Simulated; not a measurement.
# Cd4Sn6Cs2, PBE: a self-consistent calculation at fixed positions

Program: an electronic-structure code (development build), plane waves with its own PAW datasets. The cell is a known structure type with other elements put in, at an estimated volume. It was generated, and needn't be a real material.

## Input

Lengths are in Å, energies in eV and positions fractional. Keys for the starting density, mixing and convergence are left out.

```yaml
crystal:
  lattice:
    - [4.456702, 5.060181, 0.0]
    - [4.456702, -5.060181, 0.0]
    - [1.683521, 0.0, -8.425211]
  atoms:
    - { symbol: Cd, position: [0.153, 0.847, 0.0] }
    - { symbol: Cd, position: [0.847, 0.153, 0.5] }
    - { symbol: Cd, position: [0.644, 0.36, 0.914] }
    - { symbol: Cd, position: [0.36, 0.644, 0.414] }
    - { symbol: Sn, position: [0.168, 0.074, 0.683] }
    - { symbol: Sn, position: [0.074, 0.168, 0.183] }
    - { symbol: Sn, position: [0.032, 0.452, 0.961] }
    - { symbol: Sn, position: [0.452, 0.032, 0.461] }
    - { symbol: Sn, position: [0.417, 0.323, 0.243] }
    - { symbol: Sn, position: [0.323, 0.417, 0.743] }
    - { symbol: Cs, position: [0.623, 0.883, 0.96] }
    - { symbol: Cs, position: [0.883, 0.623, 0.46] }
kpoints:
  mp_grid: { grid: [3, 3, 2], shift: [0.0, 0.0, 0.0] }
magnetization:
  spin_polarized: false
scf:
  occupations: { method: gaussian, width: 0.0112 }
  lower_state_search: "off"
hamiltonian:
  pseudopotentials: { kind: paw }
  xc: pbe
basis:
  ecutwfc: 420
```

## Result

- Free energy: -80501.3561 eV per cell, -6708.4463 eV per atom (its zero depends on the PAW datasets)
- Energy extrapolated to zero smearing: -80501.3561 eV per cell
- Valence electrons: 182
- k-points at the start of the run: 8
- Spin: not polarised

Electrons near each atom are the smooth valence density's integral over a sphere (radii in Å: Cd 1.40, Sn 1.40, Cs 1.40). The spheres may overlap, only waves up to 11 Å⁻¹ are summed, and the values aren't ionic charges.

| Atom | Electrons |
|---|---|
| Cd 1 | 18.78 |
| Cd 2 | 18.78 |
| Cd 3 | 18.80 |
| Cd 4 | 18.80 |
| Sn 5 | 12.45 |
| Sn 6 | 12.45 |
| Sn 7 | 12.50 |
| Sn 8 | 12.50 |
| Sn 9 | 12.46 |
| Sn 10 | 12.46 |
| Cs 11 | 6.71 |
| Cs 12 | 6.71 |

Long-wave Fourier components of the smooth valence density, as its integral over the cell times exp(-iG·r), in electrons:

| h k l | d, Å | Re | Im |
|---|---|---|---|
| 0 1 0 | 6.615 | -0.58 | -29.8 |
| 1 0 0 | 6.615 | -0.58 | -29.8 |
| 0 1 1 | 5.624 | -9.98 | -2.24 |
| 1 0 1 | 5.624 | 9.98 | 2.24 |
| 1 -1 0 | 5.060 | -2.05 | 0.00 |
| 0 1 -1 | 4.864 | -20.0 | 5.85 |
| 1 0 -1 | 4.864 | 20.0 | -5.85 |
| 1 1 0 | 4.370 | 33.9 | -2.55 |
| 1 -1 1 | 4.338 | 10.4 | -34.0 |
| 1 -1 -1 | 4.338 | -10.4 | -34.0 |
| 0 0 2 | 4.213 | 39.7 | 25.5 |
| 0 1 2 | 3.819 | 0.91 | -2.57 |
| 1 0 2 | 3.819 | 0.91 | -2.57 |
| 1 1 2 | 3.382 | 10.3 | 5.35 |

This state isn't known to be the ground state.
